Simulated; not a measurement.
# SrPdSn3, a composed functional: a self-consistent calculation at fixed positions

Program: an electronic-structure code (development build), plane waves with its own PAW datasets. The cell is strained, with displaced atoms. It was generated, and needn't be a real material.

## Input

Lengths are in Å, energies in eV and positions fractional. Keys for the starting density, mixing and convergence are left out.

```yaml
crystal:
  lattice:
    - [0.009217, 4.726973, 0.007936]
    - [4.725283, 0.009217, -0.01887]
    - [2.389369, 2.358791, -5.549588]
  atoms:
    - { symbol: Sr, position: [0.991331, 0.983426, 0.997276] }
    - { symbol: Pd, position: [0.653768, 0.674657, 0.700062], spin: 1.0 }
    - { symbol: Sn, position: [0.757116, 0.275978, 0.488166] }
    - { symbol: Sn, position: [0.227536, 0.734531, 0.530703] }
    - { symbol: Sn, position: [0.403689, 0.396132, 0.19033] }
kpoints:
  mp_grid: { grid: [3, 3, 2], shift: [0, 0, 0] }
magnetization:
  spin_polarized: true
scf:
  occupations: { method: fermi_dirac, width: 0.1006 }
hamiltonian:
  pseudopotentials: { kind: paw }
  xc:
    exchange: pbe
    correlation: pbe
    exx: { coeff: 0.172, omega: 0.329 }
basis:
  ecutwfc: 420
```

## Result

The hybrid ran on the mesh above. Its free energy and density were then corrected to a 4×4×3 mesh, by adding the change that a PBE run showed between the two meshes.

- Free energy: -28604.1486 eV per cell, -5720.8297 eV per atom (its zero depends on the PAW datasets)
- Valence electrons: 70
- k-points at the start of the run: 10
- Spin: collinear, with every site's spin moment under 0.01 μB

Electrons near each atom are the smooth valence density's integral over a sphere (radii in Å: Sr 1.40, Pd 1.40, Sn 1.40). The spheres may overlap, only waves up to 11 Å⁻¹ are summed, and the values aren't ionic charges.

| Atom | Electrons |
|---|---|
| Sr 1 | 8.01 |
| Pd 2 | 17.57 |
| Sn 3 | 12.37 |
| Sn 4 | 12.39 |
| Sn 5 | 12.35 |

Long-wave Fourier components of the smooth valence density, as its integral over the cell times exp(-iG·r), in electrons:

| h k l | d, Å | Re | Im |
|---|---|---|---|
| 0 0 1 | 5.544 | -16.1 | 5.65 |
| 0 1 1 | 4.359 | -13.0 | -4.08 |
| 1 0 0 | 4.354 | -8.52 | 6.49 |
| 1 0 1 | 4.343 | -10.3 | -5.29 |
| 0 1 0 | 4.334 | -11.3 | 7.37 |
| 1 1 1 | 3.348 | 8.65 | -0.01 |
| 1 -1 0 | 3.335 | 8.78 | -0.48 |
| 0 1 2 | 2.922 | 18.1 | 3.01 |
| 1 0 -1 | 2.916 | 13.6 | -4.73 |
| 1 0 2 | 2.907 | 14.1 | 4.58 |
| 0 1 -1 | 2.900 | 21.9 | -5.35 |
| 1 1 2 | 2.870 | 21.6 | 3.25 |
| 1 -1 -1 | 2.868 | 20.9 | -2.02 |
| 1 1 0 | 2.862 | 16.5 | -1.51 |

This state isn't known to be the ground state.
